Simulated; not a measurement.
# HgAg2Pb4, r2SCAN: a self-consistent calculation at fixed positions

Program: an electronic-structure code (development build), plane waves with its own PAW datasets. The cell is a known structure type with other elements put in, at an estimated volume, with no exact symmetry. It was generated, and needn't be a real material.

## Input

Lengths are in Å, energies in eV and positions fractional. Keys for the starting density, mixing and convergence are left out.

```yaml
crystal:
  lattice:
    - [5.98141891, -0.01637202, -0.05337685]
    - [-0.01637202, 5.89981798, 0.0773533]
    - [-0.05337685, 0.0773533, 5.9835974]
  atoms:
    - { symbol: Hg, position: [0.981006, 0.978101, 0.979238] }
    - { symbol: Ag, position: [0.947254, 0.489065, 0.524705] }
    - { symbol: Ag, position: [0.48463, 0.983733, 0.511457] }
    - { symbol: Pb, position: [0.248909, 0.293381, 0.234353] }
    - { symbol: Pb, position: [0.248435, 0.743228, 0.760521] }
    - { symbol: Pb, position: [0.751713, 0.759011, 0.217693] }
    - { symbol: Pb, position: [0.730887, 0.258096, 0.754322] }
kpoints:
  mp_grid: { grid: [3, 3, 3], shift: [0.5, 0.0, 0.0] }
magnetization:
  spin_polarized: false
scf:
  occupations: { method: fermi_dirac }
  lower_state_search: "off"
hamiltonian:
  pseudopotentials: { kind: paw }
  xc: r2scan
basis:
  ecutwfc: 500
```

## Result

- Free energy: -76712.5732 eV per cell, -10958.9390 eV per atom (its zero depends on the PAW datasets)
- Energy extrapolated to zero smearing: -76712.5029 eV per cell
- Valence electrons: 114
- k-points at the start of the run: 14
- Spin: not polarised

Electrons near each atom are the smooth valence density's integral over a sphere (radii in Å: Hg 1.40, Ag 1.40, Pb 1.40). The spheres may overlap, only waves up to 11 Å⁻¹ are summed, and the values aren't ionic charges.

| Atom | Electrons |
|---|---|
| Hg 1 | 19.08 |
| Ag 2 | 18.40 |
| Ag 3 | 18.27 |
| Pb 4 | 11.96 |
| Pb 5 | 12.19 |
| Pb 6 | 12.24 |
| Pb 7 | 12.30 |

Long-wave Fourier components of the smooth valence density, as its integral over the cell times exp(-iG·r), in electrons:

| h k l | d, Å | Re | Im |
|---|---|---|---|
| 0 0 1 | 5.981 | -11.7 | 6.42 |
| 1 0 0 | 5.981 | 15.5 | 5.89 |
| 0 1 0 | 5.898 | 13.7 | 3.37 |
| 1 0 -1 | 4.267 | 17.3 | -2.87 |
| 0 1 1 | 4.255 | 15.0 | 4.97 |
| 1 -1 0 | 4.210 | -14.8 | -2.34 |
| 1 0 1 | 4.192 | 15.2 | 0.91 |
| 1 1 0 | 4.189 | -13.6 | -0.59 |
| 0 1 -1 | 4.146 | 14.9 | 1.12 |
| 1 -1 -1 | 3.494 | 38.2 | 38.4 |
| 1 1 1 | 3.441 | 39.9 | 44.0 |
| 1 1 -1 | 3.421 | 35.1 | -20.0 |
| 1 -1 1 | 3.394 | 46.3 | -30.5 |
| 0 0 2 | 2.991 | 7.47 | -5.48 |

This state isn't known to be the ground state.
